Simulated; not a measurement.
# Th3N3, a composed functional: a self-consistent calculation at fixed positions

Program: an electronic-structure code (development build), plane waves with its own PAW datasets. The cell is a known structure type with other elements put in, at an estimated volume. It was generated, and needn't be a real material.

## Input

Lengths are in Å, energies in eV and positions fractional. Keys for the starting density, mixing and convergence are left out.

```yaml
crystal:
  lattice:
    - [6.028673, 0.0, 0.0]
    - [-3.014337, 5.220987, 0.0]
    - [0.0, 0.0, 3.377265]
  atoms:
    - { symbol: Th, position: [0.0, 0.0, 0.0] }
    - { symbol: Th, position: [0.33333, 0.66667, 0.5] }
    - { symbol: Th, position: [0.66666, 0.33333, 0.5] }
    - { symbol: "N", position: [0.5, 0.0, 0.0] }
    - { symbol: "N", position: [0.5, 0.5, 0.0] }
    - { symbol: "N", position: [0.0, 0.5, 0.0] }
kpoints:
  mp_grid: { grid: [4, 4, 5], shift: [0.0, 0.0, 0.5] }
magnetization:
  spin_polarized: false
scf:
  occupations: { method: cold, width: 0.0496 }
  lower_state_search: "off"
hamiltonian:
  pseudopotentials: { kind: paw }
  xc: { exchange: slater, correlation: pbe }
basis:
  ecutwfc: 420
```

## Result

- Free energy: -39409.4354 eV per cell, -6568.2392 eV per atom (its zero depends on the PAW datasets)
- Energy extrapolated to zero smearing: -39409.4357 eV per cell
- Valence electrons: 51
- k-points at the start of the run: 12
- Spin: not polarised

Electrons near each atom are the smooth valence density's integral over a sphere (radii in Å: Th 1.40, N 1.02). The spheres may overlap, only waves up to 11 Å⁻¹ are summed, and the values aren't ionic charges.

| Atom | Electrons |
|---|---|
| Th 1 | 8.48 |
| Th 2 | 8.83 |
| Th 3 | 8.83 |
| N 4 | 4.81 |
| N 5 | 4.81 |
| N 6 | 4.81 |

Long-wave Fourier components of the smooth valence density, as its integral over the cell times exp(-iG·r), in electrons:

| h k l | d, Å | Re | Im |
|---|---|---|---|
| 0 1 0 | 5.221 | -4.59 | 0.00 |
| 1 0 0 | 5.221 | -4.59 | 0.00 |
| 1 -1 0 | 5.221 | -4.59 | 0.00 |
| 0 0 1 | 3.377 | 6.12 | 0.00 |
| 1 1 0 | 3.014 | 8.30 | 0.00 |
| 1 -2 0 | 3.014 | 8.30 | 0.00 |
| 2 -1 0 | 3.014 | 8.30 | 0.00 |
| 0 1 1 | 2.836 | 3.36 | 0.00 |
| 0 1 -1 | 2.836 | 3.36 | 0.00 |
| 1 0 1 | 2.836 | 3.36 | 0.00 |
| 1 0 -1 | 2.836 | 3.36 | 0.00 |
| 1 -1 1 | 2.836 | 3.36 | 0.00 |
| 1 -1 -1 | 2.836 | 3.36 | 0.00 |
| 0 2 0 | 2.611 | 8.95 | 0.00 |

This state isn't known to be the ground state.
